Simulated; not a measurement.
# Cu2O4Ga2, PBE +U: a self-consistent calculation at fixed positions

Program: an electronic-structure code (development build), plane waves with its own PAW datasets. The cell matches entry 1531589 of the Crystallography Open Database, at 0.984 times its volume per atom.

## Input

Lengths are in Å, energies in eV and positions fractional. Keys for the starting density, mixing and convergence are left out.

```yaml
crystal:
  lattice:
    - [2.99520047, 0.0, 0.0]
    - [-1.49760024, 2.59391722, 0.0]
    - [0.0, 0.0, 11.38086652]
  atoms:
    - { symbol: Cu, position: [0.3333, 0.6667, 0.25] }
    - { symbol: Cu, position: [0.6666, 0.3333, 0.75] }
    - { symbol: O, position: [0.3333, 0.6667, 0.0882] }
    - { symbol: O, position: [0.6666, 0.3333, 0.5882] }
    - { symbol: O, position: [0.3333, 0.6667, 0.4118] }
    - { symbol: O, position: [0.6667, 0.3334, 0.9118] }
    - { symbol: Ga, position: [0.0, 0.0, 0.0] }
    - { symbol: Ga, position: [0.0, 0.0, 0.5] }
kpoints:
  mp_grid: { grid: [7, 7, 2], shift: [0.0, 0.0, 0.5] }
magnetization:
  spin_polarized: true
scf:
  occupations: { method: fermi_dirac }
hamiltonian:
  pseudopotentials: { kind: paw }
  xc: pbe
  hubbard:
    projectors: all-electron-ortho-atomic
    sites:
      - { species: Cu, l: d, u_eff: 1.95 }
      - { species: O, l: p, u_eff: 5.35 }
basis:
  ecutwfc: 420
```

## Result

- Free energy: -23077.8200 eV per cell, -2884.7275 eV per atom (its zero depends on the PAW datasets)
- Energy extrapolated to zero smearing: -23077.8200 eV per cell
- Valence electrons: 88
- k-points at the start of the run: 49
- Spin: collinear, with every site's spin moment under 0.01 μB

Electrons near each atom are the smooth valence density's integral over a sphere (radii in Å: Cu 1.40, O 0.95, Ga 1.40). The spheres may overlap, only waves up to 11 Å⁻¹ are summed, and the values aren't ionic charges.

| Atom | Electrons |
|---|---|
| Cu 1 | 18.93 |
| Cu 2 | 18.93 |
| O 3 | 5.83 |
| O 4 | 5.83 |
| O 5 | 5.83 |
| O 6 | 5.83 |
| Ga 7 | 12.71 |
| Ga 8 | 12.71 |

Long-wave Fourier components of the smooth valence density, as the integral over the cell of the density times exp(-iG·r), in electrons:

| h k l | d, Å | Re | Im |
|---|---|---|---|
| 0 0 2 | 5.690 | -2.19 | 0.00 |
| 0 0 4 | 2.845 | 35.4 | 0.00 |
| 1 -1 0 | 2.594 | -5.14 | -0.01 |
| 1 0 0 | 2.594 | -5.13 | -0.01 |
| 0 1 0 | 2.594 | -5.13 | 0.00 |
| 1 -1 1 | 2.529 | 30.4 | 0.01 |
| 1 -1 -1 | 2.529 | -30.4 | -0.01 |
| 1 0 1 | 2.529 | -30.3 | -0.01 |
| 1 0 -1 | 2.529 | 30.4 | 0.01 |
| 0 1 1 | 2.529 | 30.4 | 0.00 |
| 0 1 -1 | 2.529 | -30.4 | 0.00 |
| 1 -1 2 | 2.360 | 25.1 | 0.00 |
| 1 -1 -2 | 2.360 | 25.1 | 0.00 |
| 1 0 2 | 2.360 | 25.1 | 0.01 |

This state isn't known to be the ground state.
